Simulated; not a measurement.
# Ge4Ru2Tb4, PBE +U: a self-consistent calculation at fixed positions

Program: an electronic-structure code (development build), plane waves with its own PAW datasets. The cell matches entry 1525704 of the Crystallography Open Database, at 0.983 times its volume per atom.

## Input

Lengths are in Å, energies in eV and positions fractional. Keys for the starting density, mixing and convergence are left out.

```yaml
crystal:
  lattice:
    - [0.0, 4.247857, 0.0]
    - [5.35917, -2.123929, 0.0]
    - [-0.53799, 2.123929, -8.904689]
  atoms:
    - { symbol: Ge, position: [0.1442, 0.2288, 0.9404] }
    - { symbol: Ge, position: [0.8558, 0.7712, 0.0596] }
    - { symbol: Ru, position: [0.7728, 0.4146, 0.869], spin: 2.0 }
    - { symbol: Ru, position: [0.2272, 0.5854, 0.131], spin: 2.0 }
    - { symbol: Tb, position: [0.3138, 0.242, 0.6144], spin: 6.0 }
    - { symbol: Tb, position: [0.6862, 0.758, 0.3856], spin: 6.0 }
    - { symbol: Tb, position: [0.5027, 0.8313, 0.8259], spin: 6.0 }
    - { symbol: Tb, position: [0.4973, 0.1687, 0.1741], spin: 6.0 }
    - { symbol: Ge, position: [0.0056, 0.639, 0.6278] }
    - { symbol: Ge, position: [0.9944, 0.361, 0.3722] }
kpoints:
  mp_grid: { grid: [5, 4, 2], shift: [0.0, 0.5, 0.0] }
magnetization:
  spin_polarized: true
  magnetic_field: 12.64
scf:
  occupations: { method: fermi_dirac }
hamiltonian:
  pseudopotentials: { kind: paw }
  xc: pbe
  hubbard:
    projectors: all-electron-ortho-atomic
    sites:
      - { species: Ru, l: d, u_eff: 1.63 }
      - { species: Tb, l: f, u_eff: 2.34 }
basis:
  ecutwfc: 420
```

## Result

- Free energy: -68715.7730 eV per cell, -6871.5773 eV per atom (its zero depends on the PAW datasets)
- Energy extrapolated to zero smearing: -68715.6815 eV per cell
- Valence electrons: 164
- k-points at the start of the run: 20
- Spin: collinear
- Total spin moment of the cell: about 24.6 μB

Electrons near each atom are the smooth valence density's integral over a sphere (radii in Å: Ge 1.40, Ru 1.40, Tb 1.40). The spheres may overlap, only waves up to 11 Å⁻¹ are summed, and the values aren't ionic charges. The spin moments are the program's own, from other spheres that don't overlap.

| Atom | Electrons | Spin moment, μB |
|---|---|---|
| Ge 1 | 13.38 | 0.00 |
| Ge 2 | 13.38 | 0.00 |
| Ru 3 | 15.40 | -0.08 |
| Ru 4 | 15.40 | -0.08 |
| Tb 5 | 16.75 | 6.06 |
| Tb 6 | 16.75 | 6.06 |
| Tb 7 | 16.77 | 6.02 |
| Tb 8 | 16.77 | 6.02 |
| Ge 9 | 13.17 | -0.03 |
| Ge 10 | 13.17 | -0.03 |

Long-wave Fourier components of the smooth valence density, as its integral over the cell times exp(-iG·r), in electrons:

| h k l | d, Å | Re | Im |
|---|---|---|---|
| 0 0 1 | 8.905 | 16.4 | 0.00 |
| 0 1 0 | 5.349 | -19.0 | 0.00 |
| 0 1 -1 | 4.713 | 2.27 | 0.00 |
| 0 1 1 | 4.468 | 5.63 | 0.00 |
| 0 0 2 | 4.452 | 1.06 | 0.00 |
| 1 0 0 | 3.873 | 1.03 | 0.00 |
| 1 -1 1 | 3.873 | 1.03 | 0.00 |
| 1 0 1 | 3.837 | 0.98 | 0.00 |
| 1 -1 0 | 3.837 | 0.98 | 0.00 |
| 0 1 -2 | 3.528 | -1.11 | 0.00 |
| 0 1 2 | 3.325 | -4.63 | 0.00 |
| 1 0 -1 | 3.322 | -10.2 | 0.00 |
| 1 -1 2 | 3.322 | -10.2 | 0.00 |
| 1 0 2 | 3.254 | -12.0 | 0.00 |

This state isn't known to be the ground state. An open f shell has many self-consistent states, and a run often ends in a higher one.
